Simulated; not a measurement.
# Ag2Cd4Ga2S8, PBEsol: a self-consistent calculation at fixed positions

Program: an electronic-structure code (development build), plane waves with its own PAW datasets. The cell is a known structure type with other elements put in, at an estimated volume, with no exact symmetry. It was generated, and needn't be a real material. It carries a charge of +2 e.

## Input

Lengths are in Å, energies in eV and positions fractional. Keys for the starting density, mixing and convergence are left out.

```yaml
crystal:
  lattice:
    - [8.36600845, 0.13303769, -0.05762286]
    - [0.11342264, 6.6115824, -0.17247826]
    - [-0.04673384, -0.16407732, 6.68669982]
  atoms:
    - { symbol: Ag, position: [0.000381, 0.373862, 0.485649] }
    - { symbol: Ag, position: [0.49561, 0.66855, 0.972366] }
    - { symbol: Cd, position: [0.23582, 0.810534, 0.514704] }
    - { symbol: Cd, position: [0.245497, 0.190939, 0.012075] }
    - { symbol: Cd, position: [0.726414, 0.820308, 0.505994] }
    - { symbol: Cd, position: [0.728699, 0.196923, 0.062764] }
    - { symbol: Ga, position: [0.497858, 0.325144, 0.521826] }
    - { symbol: Ga, position: [0.009451, 0.683935, 0.023415] }
    - { symbol: S, position: [0.255544, 0.168968, 0.398038] }
    - { symbol: S, position: [0.250781, 0.836651, 0.90554] }
    - { symbol: S, position: [0.752258, 0.196675, 0.393882] }
    - { symbol: S, position: [0.7443, 0.84348, 0.892581] }
    - { symbol: S, position: [0.981275, 0.675222, 0.341522] }
    - { symbol: S, position: [0.501549, 0.338803, 0.843823] }
    - { symbol: S, position: [0.514032, 0.64564, 0.385486] }
    - { symbol: S, position: [0.001451, 0.34075, 0.890014] }
kpoints:
  mp_grid: { grid: [2, 3, 3], shift: [0.0, 0.5, 0.0] }
magnetization:
  spin_polarized: false
scf:
  occupations: { method: fermi_dirac }
  lower_state_search: "off"
hamiltonian:
  pseudopotentials: { kind: paw }
  xc: pbesol
total_charge: 2
basis:
  ecutwfc: 420
```

## Result

- Free energy: -62366.9551 eV per cell, -3897.9347 eV per atom (its zero depends on the PAW datasets)
- Energy extrapolated to zero smearing: -62366.8042 eV per cell
- Valence electrons: 190
- k-points at the start of the run: 10
- Spin: not polarised

Electrons near each atom are the smooth valence density's integral over a sphere (radii in Å: Ag 1.40, Cd 1.40, Ga 1.40, S 1.32). The spheres may overlap, only waves up to 11 Å⁻¹ are summed, and the values aren't ionic charges.

| Atom | Electrons |
|---|---|
| Ag 1 | 18.10 |
| Ag 2 | 18.13 |
| Cd 3 | 18.62 |
| Cd 4 | 18.78 |
| Cd 5 | 18.81 |
| Cd 6 | 18.83 |
| Ga 7 | 12.17 |
| Ga 8 | 12.05 |
| S 9 | 5.22 |
| S 10 | 5.32 |
| S 11 | 5.39 |
| S 12 | 5.19 |
| S 13 | 5.48 |
| S 14 | 5.42 |
| S 15 | 5.33 |
| S 16 | 5.21 |

Long-wave Fourier components of the smooth valence density, as the integral over the cell of the density times exp(-iG·r), in electrons:

| h k l | d, Å | Re | Im |
|---|---|---|---|
| 1 0 0 | 8.362 | -3.43 | -0.58 |
| 0 0 1 | 6.680 | -1.30 | -4.97 |
| 0 1 0 | 6.603 | -4.92 | 1.54 |
| 1 1 0 | 5.266 | -2.40 | -4.86 |
| 1 0 -1 | 5.251 | -15.7 | 5.29 |
| 1 0 1 | 5.187 | -2.31 | -11.3 |
| 1 -1 0 | 5.102 | -4.49 | 4.38 |
| 0 1 -1 | 4.819 | 10.8 | -12.3 |
| 0 1 1 | 4.582 | -5.37 | -15.1 |
| 1 1 -1 | 4.236 | 4.35 | -1.21 |
| 2 0 0 | 4.181 | -11.5 | -12.6 |
| 1 -1 1 | 4.117 | 6.02 | 7.23 |
| 1 1 1 | 4.042 | 11.0 | -0.53 |
| 1 -1 -1 | 3.995 | 8.91 | -8.10 |

This state isn't known to be the ground state.
